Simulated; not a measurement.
# Li2SH2, a composed functional: a self-consistent calculation at fixed positions

Program: an electronic-structure code (development build), plane waves with its own PAW datasets. The cell is a crystal's, with a point defect. It was generated, and needn't be a real material.

## Input

Lengths are in Å, energies in eV and positions fractional. Keys for the starting density, mixing and convergence are left out.

```yaml
crystal:
  lattice:
    - [-5.824268, -0.079703, -0.129406]
    - [0.021589, -2.7961, 2.770794]
    - [0.094321, 2.743315, 2.717017]
  atoms:
    - { symbol: Li, position: [0.505603, 0.503608, 0.499995] }
    - { symbol: Li, position: [0.002478, 0.520674, 0.507616] }
    - { symbol: S, position: [0.744628, 0.006909, 0.486046] }
    - { symbol: H, position: [0.747419, 0.977726, 0.144734] }
    - { symbol: H, position: [0.249516, 0.125064, 0.989678] }
kpoints:
  mp_grid: { grid: [2, 3, 3], shift: [0, 0, 0] }
magnetization:
  spin_polarized: false
scf:
  occupations: { method: fermi_dirac }
hamiltonian:
  pseudopotentials: { kind: paw }
  xc:
    exchange: pbe
    correlation: pbe
    exx: { coeff: 0.417, omega: 0.318 }
basis:
  ecutwfc: 420
```

## Result

The hybrid ran on the mesh above. Its free energy and density were then corrected to a 3×5×5 mesh, by adding the change that a PBE run showed between the two meshes.

- Free energy: -1345.7033 eV per cell, -269.1407 eV per atom (its zero depends on the PAW datasets)
- Valence electrons: 14
- k-points at the start of the run: 10
- Spin: not polarised

Electrons near each atom are the smooth valence density's integral over a sphere (radii in Å: Li 1.40, S 1.32, H 0.66). The spheres may overlap, only waves up to 11 Å⁻¹ are summed, and the values aren't ionic charges.

| Atom | Electrons |
|---|---|
| Li 1 | 2.55 |
| Li 2 | 2.48 |
| S 3 | 5.60 |
| H 4 | 0.77 |
| H 5 | 0.54 |

Long-wave Fourier components of the smooth valence density, as its integral over the cell times exp(-iG·r), in electrons:

| h k l | d, Å | Re | Im |
|---|---|---|---|
| 1 0 0 | 5.819 | -0.18 | 4.70 |
| 0 1 0 | 3.936 | 1.22 | -0.53 |
| 0 0 1 | 3.857 | -6.53 | -0.76 |
| 1 0 -1 | 3.292 | -0.78 | -3.93 |
| 1 -1 0 | 3.278 | 0.55 | 2.77 |
| 1 1 0 | 3.242 | -0.72 | 3.11 |
| 1 0 1 | 3.144 | 0.95 | -3.45 |
| 2 0 0 | 2.909 | -0.18 | -0.37 |
| 0 1 -1 | 2.768 | 1.89 | 0.12 |
| 0 1 1 | 2.741 | 2.03 | -1.37 |
| 1 1 -1 | 2.527 | -1.13 | -1.96 |
| 1 -1 -1 | 2.523 | -0.09 | -1.57 |
| 1 -1 1 | 2.474 | 1.20 | -1.62 |
| 1 1 1 | 2.439 | 0.15 | -1.91 |

This state isn't known to be the ground state.
